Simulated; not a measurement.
# Hf4H16Na4Si, a composed functional: a self-consistent calculation at fixed positions

Program: an electronic-structure code (development build), plane waves with its own PAW datasets. The cell is a crystal's, with a point defect. It was generated, and needn't be a real material.

## Input

Lengths are in Å, energies in eV and positions fractional. Keys for the starting density, mixing and convergence are left out.

```yaml
crystal:
  lattice:
    - [-2.635109, 7.900635, 5.62944]
    - [5.193001, 0.001248, -0.036494]
    - [2.637604, 2.699668, -5.717733]
  atoms:
    - { symbol: Hf, position: [0.440979, 0.625578, 0.183527] }
    - { symbol: Hf, position: [0.935342, 0.636041, 0.694697] }
    - { symbol: Hf, position: [0.057893, 0.391868, 0.298253] }
    - { symbol: Hf, position: [0.559519, 0.360403, 0.807127] }
    - { symbol: H, position: [0.326103, 0.308195, 0.230207] }
    - { symbol: H, position: [0.833804, 0.305909, 0.740365] }
    - { symbol: H, position: [0.40246, 0.450264, 0.802965] }
    - { symbol: H, position: [0.905558, 0.433111, 0.318533] }
    - { symbol: H, position: [0.472783, 0.789614, 0.387828] }
    - { symbol: H, position: [0.971995, 0.76039, 0.892439] }
    - { symbol: H, position: [0.135051, 0.132795, 0.552799] }
    - { symbol: H, position: [0.646084, 0.149288, 0.041606] }
    - { symbol: H, position: [0.174749, 0.695006, 0.247018] }
    - { symbol: H, position: [0.676083, 0.696595, 0.746117] }
    - { symbol: H, position: [0.09457, 0.542633, 0.683733] }
    - { symbol: H, position: [0.596932, 0.562462, 0.196732] }
    - { symbol: H, position: [0.026405, 0.222738, 0.132875] }
    - { symbol: H, position: [0.531167, 0.228983, 0.623016] }
    - { symbol: H, position: [0.355267, 0.854099, 0.931409] }
    - { symbol: H, position: [0.859923, 0.845025, 0.443804] }
    - { symbol: Na, position: [0.176522, 0.134298, 0.928117] }
    - { symbol: Na, position: [0.68511, 0.117665, 0.431022] }
    - { symbol: Na, position: [0.307793, 0.892782, 0.561103] }
    - { symbol: Na, position: [0.819216, 0.885453, 0.055211] }
    - { symbol: Si, position: [0.327968, 0.435592, 0.522692] }
kpoints:
  mp_grid: { grid: [2, 4, 3], shift: [0.5, 0.5, 0.5] }
magnetization:
  spin_polarized: false
scf:
  occupations: { method: fermi_dirac }
  lower_state_search: "off"
hamiltonian:
  pseudopotentials: { kind: paw }
  xc:
    exchange: { pbe: { weight: 1.0, kappa: 1.139, mu: 0.261 } }
    correlation: lda
basis:
  ecutwfc: 420
```

## Result

- Free energy: -70430.6061 eV per cell, -2817.2242 eV per atom (its zero depends on the PAW datasets)
- Energy extrapolated to zero smearing: -70430.4713 eV per cell
- Valence electrons: 160
- k-points at the start of the run: 12
- Spin: not polarised

Electrons near each atom are the smooth valence density's integral over a sphere (radii in Å: Hf 1.40, H 0.66, Na 1.40, Si 1.40). The spheres may overlap, only waves up to 11 Å⁻¹ are summed, and the values aren't ionic charges.

| Atom | Electrons |
|---|---|
| Hf 1 | 24.33 |
| Hf 2 | 24.26 |
| Hf 3 | 24.42 |
| Hf 4 | 24.42 |
| H 5 | 0.77 |
| H 6 | 0.79 |
| H 7 | 0.76 |
| H 8 | 0.82 |
| H 9 | 0.73 |
| H 10 | 0.83 |
| H 11 | 0.72 |
| H 12 | 0.78 |
| H 13 | 0.80 |
| H 14 | 0.76 |
| H 15 | 0.75 |
| H 16 | 0.81 |
| H 17 | 0.84 |
| H 18 | 0.84 |
| H 19 | 0.75 |
| H 20 | 0.78 |
| Na 21 | 8.20 |
| Na 22 | 8.19 |
| Na 23 | 8.34 |
| Na 24 | 8.19 |
| Si 25 | 3.51 |

Long-wave Fourier components of the smooth valence density, as its integral over the cell times exp(-iG·r), in electrons:

| h k l | d, Å | Re | Im |
|---|---|---|---|
| 1 0 0 | 9.543 | -0.79 | -2.11 |
| 0 0 1 | 6.209 | -0.36 | 1.06 |
| 1 0 -1 | 5.676 | 3.41 | 2.79 |
| 1 0 1 | 4.834 | -35.8 | 0.90 |
| 2 0 0 | 4.771 | 42.8 | 2.52 |
| 1 -1 -1 | 4.748 | -45.9 | -1.52 |
| 0 1 0 | 4.697 | -41.5 | -0.67 |
| 0 1 1 | 4.587 | 2.08 | 3.15 |
| 1 -1 0 | 4.562 | 0.52 | -0.63 |
| 2 0 -1 | 4.149 | 5.42 | -0.09 |
| 2 -1 -1 | 3.979 | 1.84 | -5.08 |
| 1 1 0 | 3.935 | -1.20 | 6.16 |
| 1 1 1 | 3.709 | -3.09 | -1.71 |
| 2 -1 0 | 3.708 | -0.91 | -1.76 |

This state isn't known to be the ground state.
